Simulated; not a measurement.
# DyRu3B2, PBE: a self-consistent calculation at fixed positions

Program: an electronic-structure code (development build), plane waves with its own PAW datasets. The cell is strained, with displaced atoms. It was generated, and needn't be a real material.

## Input

Lengths are in Å, energies in eV and positions fractional. Keys for the starting density, mixing and convergence are left out.

```yaml
crystal:
  lattice:
    - [5.164259, -0.015655, 0.042278]
    - [-2.595687, 4.625289, 0.048451]
    - [0.023208, 0.044111, 3.008552]
  atoms:
    - { symbol: Dy, position: [0.964731, 0.993017, 0.983145] }
    - { symbol: Ru, position: [0.47893, 0.993517, 0.492403] }
    - { symbol: Ru, position: [0.46332, 0.450044, 0.499429] }
    - { symbol: Ru, position: [0.979867, 0.511916, 0.4204] }
    - { symbol: B, position: [0.333233, 0.704865, 0.062501] }
    - { symbol: B, position: [0.648532, 0.311171, 0.980872] }
kpoints:
  mp_grid: { grid: [4, 4, 6], shift: [0.0, 0.0, 0.0] }
magnetization:
  spin_polarized: true
scf:
  occupations: { method: fermi_dirac, width: 0.0637 }
hamiltonian:
  pseudopotentials: { kind: paw }
  xc: pbe
basis:
  ecutwfc: 420
```

## Result

- Free energy: -28553.8213 eV per cell, -4758.9702 eV per atom (its zero depends on the PAW datasets)
- Energy extrapolated to zero smearing: -28553.7719 eV per cell
- Valence electrons: 74
- k-points at the start of the run: 52
- Spin: collinear
- Total spin moment of the cell: about 4.9 μB

Electrons near each atom are the smooth valence density's integral over a sphere (radii in Å: Dy 1.40, Ru 1.40, B 1.15). The spheres may overlap, only waves up to 11 Å⁻¹ are summed, and the values aren't ionic charges. The spin moments are the program's own, from other spheres that don't overlap.

| Atom | Electrons | Spin moment, μB |
|---|---|---|
| Dy 1 | 18.07 | 4.80 |
| Ru 2 | 16.08 | 0.03 |
| Ru 3 | 15.75 | 0.03 |
| Ru 4 | 15.91 | 0.03 |
| B 5 | 3.65 | -0.01 |
| B 6 | 3.55 | -0.01 |

Long-wave Fourier components of the smooth valence density, as its integral over the cell times exp(-iG·r), in electrons:

| h k l | d, Å | Re | Im |
|---|---|---|---|
| 0 1 0 | 4.616 | 2.42 | -1.70 |
| 1 -1 0 | 4.519 | 0.61 | -2.23 |
| 1 0 0 | 4.495 | 0.82 | 0.39 |
| 0 0 1 | 3.007 | -12.6 | -4.28 |
| 1 -2 0 | 2.651 | 5.13 | 7.12 |
| 1 1 0 | 2.636 | 3.42 | 5.43 |
| 2 -1 0 | 2.582 | 4.23 | 2.65 |
| 0 1 1 | 2.555 | 17.8 | 6.92 |
| 1 0 1 | 2.533 | 18.1 | 2.23 |
| 1 -1 -1 | 2.504 | 16.9 | -0.99 |
| 1 -1 1 | 2.503 | 15.7 | 10.0 |
| 0 1 -1 | 2.486 | 15.8 | -2.63 |
| 1 0 -1 | 2.467 | 18.2 | 6.42 |
| 0 2 0 | 2.308 | 28.7 | 4.77 |

This state isn't known to be the ground state. An open f shell has many self-consistent states, and a run often ends in a higher one.
